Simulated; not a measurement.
# SnTl2As2Se6, r2SCAN: a self-consistent calculation at fixed positions

Program: an electronic-structure code (development build), plane waves with its own PAW datasets. The cell is a known structure type with other elements put in, then strained and with its atoms displaced. It was generated, and needn't be a real material.

## Input

Lengths are in Å, energies in eV and positions fractional. Keys for the starting density, mixing and convergence are left out.

```yaml
crystal:
  lattice:
    - [7.015237, -0.022296, -0.039851]
    - [-3.526928, 6.037524, -0.085464]
    - [-0.042738, -0.13051, 7.38741]
  atoms:
    - { symbol: Sn, position: [0.98144, 0.005385, 0.022146] }
    - { symbol: Tl, position: [0.299068, 0.611867, 0.393756] }
    - { symbol: Tl, position: [0.661496, 0.327912, 0.65532] }
    - { symbol: As, position: [0.330519, 0.65302, 0.923094] }
    - { symbol: As, position: [0.713874, 0.367652, 0.099135] }
    - { symbol: Se, position: [0.208159, 0.344894, 0.74934] }
    - { symbol: Se, position: [0.63983, 0.860419, 0.736618] }
    - { symbol: Se, position: [0.119385, 0.788133, 0.788329] }
    - { symbol: Se, position: [0.758852, 0.662569, 0.221923] }
    - { symbol: Se, position: [0.31393, 0.070493, 0.230216] }
    - { symbol: Se, position: [0.809632, 0.163272, 0.238159] }
kpoints:
  mp_grid: { grid: [3, 3, 3], shift: [0.0, 0.5, 0.0] }
magnetization:
  spin_polarized: false
scf:
  occupations: { method: methfessel_paxton, width: 0.0395 }
  lower_state_search: "off"
hamiltonian:
  pseudopotentials: { kind: paw }
  xc: r2scan
basis:
  ecutwfc: 500
```

## Result

- Free energy: -71555.1081 eV per cell, -6505.0098 eV per atom (its zero depends on the PAW datasets)
- Energy extrapolated to zero smearing: -71555.1081 eV per cell
- Valence electrons: 166
- k-points at the start of the run: 14
- Spin: not polarised

Electrons near each atom are the smooth valence density's integral over a sphere (radii in Å: Sn 1.40, Tl 1.40, As 1.40, Se 1.40). The spheres may overlap, only waves up to 11 Å⁻¹ are summed, and the values aren't ionic charges.

| Atom | Electrons |
|---|---|
| Sn 1 | 12.18 |
| Tl 2 | 11.13 |
| Tl 3 | 11.14 |
| As 4 | 14.23 |
| As 5 | 14.50 |
| Se 6 | 15.11 |
| Se 7 | 15.01 |
| Se 8 | 15.05 |
| Se 9 | 15.32 |
| Se 10 | 14.93 |
| Se 11 | 15.29 |

Long-wave Fourier components of the smooth valence density, as its integral over the cell times exp(-iG·r), in electrons:

| h k l | d, Å | Re | Im |
|---|---|---|---|
| 0 0 1 | 7.384 | 28.1 | -0.92 |
| 1 -1 0 | 6.080 | -2.57 | 4.65 |
| 1 0 0 | 6.044 | -1.21 | 3.36 |
| 0 1 0 | 6.024 | -0.54 | 5.05 |
| 0 1 -1 | 4.750 | 23.8 | 11.0 |
| 1 0 -1 | 4.742 | -13.5 | 3.79 |
| 1 -1 1 | 4.711 | -15.3 | -5.45 |
| 1 -1 -1 | 4.676 | 25.6 | -5.21 |
| 1 0 1 | 4.615 | 35.3 | 1.87 |
| 0 1 1 | 4.589 | -10.1 | -3.25 |
| 0 0 2 | 3.692 | -52.6 | -9.12 |
| 2 -1 0 | 3.507 | 19.3 | -5.53 |
| 1 -2 0 | 3.495 | 15.3 | -8.74 |
| 1 1 0 | 3.475 | 23.0 | 0.10 |

This state isn't known to be the ground state.
